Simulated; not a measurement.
# WIn, PBE with spin-orbit coupling: a self-consistent calculation at fixed positions

Program: an electronic-structure code (development build), plane waves with its own PAW datasets. The cell is a known structure type with other elements put in, at an estimated volume. It was generated, and needn't be a real material.

## Input

Lengths are in Å, energies in eV and positions fractional. Keys for the starting density, mixing and convergence are left out.

```yaml
crystal:
  lattice:
    - [3.437089, 0.0, 0.0]
    - [0.0, 3.437089, 0.0]
    - [0.0, 0.0, 3.437089]
  atoms:
    - { symbol: W, position: [0.5, 0.5, 0.5] }
    - { symbol: In, position: [0.0, 0.0, 0.0] }
kpoints:
  mp_grid: { grid: [5, 5, 5], shift: [0.5, 0.5, 0.5] }
magnetization:
  noncollinear: true
  spin_orbit: true
scf:
  occupations: { method: fermi_dirac }
hamiltonian:
  pseudopotentials: { kind: paw_fr }
  xc: pbe
basis:
  ecutwfc: 420
```

## Result

- Free energy: -16007.1249 eV per cell, -8003.5625 eV per atom (its zero depends on the PAW datasets)
- Energy extrapolated to zero smearing: -16007.0848 eV per cell
- Valence electrons: 27
- k-points at the start of the run: 10
- Spin: spinor wavefunctions, with every site's spin moment under 0.01 μB

Electrons near each atom are the smooth valence density's integral over a sphere (radii in Å: W 1.40, In 1.40). The spheres may overlap, only waves up to 11 Å⁻¹ are summed, and the values aren't ionic charges.

| Atom | Electrons |
|---|---|
| W 1 | 12.10 |
| In 2 | 11.62 |

Long-wave Fourier components of the smooth valence density, as its integral over the cell times exp(-iG·r), in electrons:

| h k l | d, Å | Re | Im |
|---|---|---|---|
| 0 0 1 | 3.437 | 0.05 | 0.00 |
| 0 1 0 | 3.437 | 0.05 | 0.00 |
| 1 0 0 | 3.437 | 0.05 | 0.00 |
| 0 1 1 | 2.430 | 11.5 | 0.00 |
| 0 1 -1 | 2.430 | 11.5 | 0.00 |
| 1 0 1 | 2.430 | 11.5 | 0.00 |
| 1 0 -1 | 2.430 | 11.5 | 0.00 |
| 1 1 0 | 2.430 | 11.5 | 0.00 |
| 1 -1 0 | 2.430 | 11.5 | 0.00 |
| 1 1 1 | 1.984 | 0.84 | 0.00 |
| 1 1 -1 | 1.984 | 0.84 | 0.00 |
| 1 -1 1 | 1.984 | 0.84 | 0.00 |
| 1 -1 -1 | 1.984 | 0.84 | 0.00 |
| 0 0 2 | 1.718 | 6.57 | 0.00 |

This state isn't known to be the ground state.
